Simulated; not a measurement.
# Ge2Lu2Au2, r2SCAN: a self-consistent calculation at fixed positions

Program: an electronic-structure code (development build), plane waves with its own PAW datasets. The cell is a slab in vacuum. It was generated, and needn't be a real material.

## Input

Lengths are in Å, energies in eV and positions fractional. Keys for the starting density, mixing and convergence are left out.

```yaml
crystal:
  lattice:
    - [4.247875, 0.0, 0.0]
    - [0.018678, -6.889438, 0.0]
    - [0.0, 0.0, 19.5503263]
  atoms:
    - { symbol: Ge, position: [0.91474, 0.286608, 0.56522465] }
    - { symbol: Ge, position: [0.432905, 0.789911, 0.5004645] }
    - { symbol: Lu, position: [0.920212, 0.988372, 0.43477535] }
    - { symbol: Lu, position: [0.917902, 0.486014, 0.43501205] }
    - { symbol: Au, position: [0.913716, 0.692647, 0.56054735] }
    - { symbol: Au, position: [0.418599, 0.202441, 0.49856365] }
kpoints:
  mp_grid: { grid: [4, 3, 1], shift: [0.0, 0.0, 0.0] }
magnetization:
  spin_polarized: false
scf:
  occupations: { method: fermi_dirac, width: 0.0264 }
  lower_state_search: "off"
hamiltonian:
  pseudopotentials: { kind: paw }
  xc: r2scan
efield:
  axis: 3
  dipole_correction: true
basis:
  ecutwfc: 500
```

## Result

- Free energy: -64417.9828 eV per cell, -10736.3305 eV per atom (its zero depends on the PAW datasets)
- Energy extrapolated to zero smearing: -64417.9742 eV per cell
- Valence electrons: 116
- k-points at the start of the run: 7
- Spin: not polarised

Electrons near each atom are the smooth valence density's integral over a sphere (radii in Å: Ge 1.40, Lu 1.40, Au 1.40). The spheres may overlap, only waves up to 11 Å⁻¹ are summed, and the values aren't ionic charges.

| Atom | Electrons |
|---|---|
| Ge 1 | 12.82 |
| Ge 2 | 13.09 |
| Lu 3 | 22.83 |
| Lu 4 | 22.72 |
| Au 5 | 17.90 |
| Au 6 | 18.01 |

Long-wave Fourier components of the smooth valence density, as its integral over the cell times exp(-iG·r), in electrons:

| h k l | d, Å | Re | Im |
|---|---|---|---|
| 0 0 1 | 19.550 | -108 | -7.22 |
| 0 0 2 | 9.775 | 86.4 | 12.7 |
| 0 1 0 | 6.889 | -0.69 | -0.81 |
| 0 0 3 | 6.517 | -56.5 | -15.4 |
| 0 1 1 | 6.498 | -1.24 | -2.63 |
| 0 1 -1 | 6.498 | 1.28 | 4.34 |
| 0 1 2 | 5.631 | 4.14 | 5.25 |
| 0 1 -2 | 5.631 | -0.56 | -7.23 |
| 0 0 4 | 4.888 | 25.1 | 15.2 |
| 0 1 3 | 4.734 | -7.37 | -6.55 |
| 0 1 -3 | 4.734 | -1.12 | 8.94 |
| 1 0 0 | 4.248 | 33.9 | 20.9 |
| 1 0 1 | 4.151 | -26.7 | -23.3 |
| 1 0 -1 | 4.151 | -31.7 | -13.1 |

This state isn't known to be the ground state.
